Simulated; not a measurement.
# Rh5ZnSeRu, r2SCAN: a self-consistent calculation at fixed positions

Program: an electronic-structure code (development build), plane waves with its own PAW datasets. The cell is a crystal's, with a point defect. It was generated, and needn't be a real material.

## Input

Lengths are in Å, energies in eV and positions fractional. Keys for the starting density, mixing and convergence are left out.

```yaml
crystal:
  lattice:
    - [3.953564, -0.011593, -0.015117]
    - [-0.011593, 4.012291, -0.01572]
    - [-0.026551, -0.027609, 7.113652]
  atoms:
    - { symbol: Rh, position: [0.508303, 0.967063, 0.725147] }
    - { symbol: Rh, position: [0.945466, 0.504602, 0.717762] }
    - { symbol: Rh, position: [0.515698, 0.035326, 0.25732] }
    - { symbol: Rh, position: [0.02302, 0.467539, 0.237846] }
    - { symbol: Rh, position: [0.99194, 0.047866, 0.973553] }
    - { symbol: Zn, position: [0.485312, 0.46056, 0.021861] }
    - { symbol: Se, position: [0.018606, 0.023243, 0.501945] }
    - { symbol: Ru, position: [0.483552, 0.502605, 0.526889] }
kpoints:
  mp_grid: { grid: [5, 5, 3], shift: [0.5, 0.5, 0.5] }
magnetization:
  spin_polarized: false
scf:
  occupations: { method: fermi_dirac, width: 0.1146 }
  lower_state_search: "off"
hamiltonian:
  pseudopotentials: { kind: paw }
  xc: r2scan
total_charge: -1
basis:
  ecutwfc: 500
```

## Result

- Free energy: -46748.1846 eV per cell, -5843.5231 eV per atom (its zero depends on the PAW datasets)
- Energy extrapolated to zero smearing: -46748.0078 eV per cell
- Valence electrons: 130
- k-points at the start of the run: 38
- Spin: not polarised

Electrons near each atom are the smooth valence density's integral over a sphere (radii in Å: Rh 1.40, Zn 1.40, Se 1.40, Ru 1.40). The spheres may overlap, only waves up to 11 Å⁻¹ are summed, and the values aren't ionic charges.

| Atom | Electrons |
|---|---|
| Rh 1 | 16.80 |
| Rh 2 | 16.85 |
| Rh 3 | 16.52 |
| Rh 4 | 16.57 |
| Rh 5 | 16.49 |
| Zn 6 | 11.72 |
| Se 7 | 15.54 |
| Ru 8 | 15.76 |

Long-wave Fourier components of the smooth valence density, as its integral over the cell times exp(-iG·r), in electrons:

| h k l | d, Å | Re | Im |
|---|---|---|---|
| 0 0 1 | 7.113 | -7.66 | 3.19 |
| 0 1 0 | 4.012 | 3.24 | -10.3 |
| 1 0 0 | 3.953 | 3.13 | 1.50 |
| 0 0 2 | 3.557 | -4.12 | -11.8 |
| 0 1 -1 | 3.506 | 8.46 | -6.04 |
| 0 1 1 | 3.483 | -6.77 | -3.40 |
| 1 0 -1 | 3.467 | 7.99 | 0.28 |
| 1 0 1 | 3.445 | -2.25 | 2.02 |
| 1 -1 0 | 2.824 | -1.94 | 4.80 |
| 1 1 0 | 2.808 | -2.85 | -3.80 |
| 0 1 -2 | 2.672 | 1.92 | -15.0 |
| 1 0 -2 | 2.654 | 3.90 | -10.2 |
| 0 1 2 | 2.651 | 3.98 | 6.94 |
| 1 0 2 | 2.634 | 4.74 | -0.30 |

This state isn't known to be the ground state.
